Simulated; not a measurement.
# In4As4Nd2, revPBE: a self-consistent calculation at fixed positions

Program: an electronic-structure code (development build), plane waves with its own PAW datasets. The cell is a known structure type with other elements put in, then strained and with its atoms displaced. It was generated, and needn't be a real material.

## Input

Lengths are in Å, energies in eV and positions fractional. Keys for the starting density, mixing and convergence are left out.

```yaml
crystal:
  lattice:
    - [4.270016, 0.112307, 0.084247]
    - [-2.037747, 3.505614, 0.040814]
    - [0.360004, 0.409234, 17.247315]
  atoms:
    - { symbol: In, position: [0.329627, 0.661918, 0.174035] }
    - { symbol: In, position: [0.625122, 0.31493, 0.669564] }
    - { symbol: In, position: [0.345584, 0.647314, 0.334694] }
    - { symbol: In, position: [0.651427, 0.345462, 0.826502] }
    - { symbol: As, position: [0.356954, 0.686565, 0.609738] }
    - { symbol: As, position: [0.675525, 0.357369, 0.100795] }
    - { symbol: As, position: [0.301988, 0.640122, 0.901896] }
    - { symbol: As, position: [0.663165, 0.343892, 0.392861] }
    - { symbol: Nd, position: [0.023785, 0.996428, 0.996314] }
    - { symbol: Nd, position: [0.967523, 0.972138, 0.499038] }
kpoints:
  mp_grid: { grid: [5, 5, 1], shift: [0.0, 0.0, 0.0] }
magnetization:
  spin_polarized: false
scf:
  occupations: { method: gaussian, width: 0.0101 }
  lower_state_search: "off"
hamiltonian:
  pseudopotentials: { kind: paw }
  xc: revpbe
basis:
  ecutwfc: 420
```

## Result

- Free energy: -56533.5566 eV per cell, -5653.3557 eV per atom (its zero depends on the PAW datasets)
- Energy extrapolated to zero smearing: -56533.5545 eV per cell
- Valence electrons: 140
- k-points at the start of the run: 13
- Spin: not polarised

Electrons near each atom are the smooth valence density's integral over a sphere (radii in Å: In 1.40, As 1.40, Nd 1.40). The spheres may overlap, only waves up to 11 Å⁻¹ are summed, and the values aren't ionic charges.

| Atom | Electrons |
|---|---|
| In 1 | 11.47 |
| In 2 | 11.59 |
| In 3 | 11.58 |
| In 4 | 11.48 |
| As 5 | 14.28 |
| As 6 | 14.20 |
| As 7 | 14.26 |
| As 8 | 14.28 |
| Nd 9 | 11.64 |
| Nd 10 | 11.57 |

Long-wave Fourier components of the smooth valence density, as its integral over the cell times exp(-iG·r), in electrons:

| h k l | d, Å | Re | Im |
|---|---|---|---|
| 0 0 1 | 17.224 | 0.12 | 0.37 |
| 0 0 2 | 8.612 | 13.9 | 0.86 |
| 0 0 3 | 5.741 | 4.33 | -0.28 |
| 0 0 4 | 4.306 | -38.8 | 3.05 |
| 1 0 0 | 3.743 | -26.5 | -0.95 |
| 1 0 1 | 3.703 | 3.33 | -5.54 |
| 1 0 -1 | 3.615 | 5.18 | -2.09 |
| 1 -1 0 | 3.575 | -18.2 | -2.58 |
| 0 1 0 | 3.555 | -27.1 | 1.68 |
| 0 1 1 | 3.514 | -0.04 | 0.95 |
| 1 0 2 | 3.508 | 22.0 | 4.16 |
| 1 -1 1 | 3.507 | 2.51 | -2.49 |
| 1 -1 -1 | 3.494 | -4.93 | -1.97 |
| 0 1 -1 | 3.451 | -6.16 | -3.90 |

This state isn't known to be the ground state.
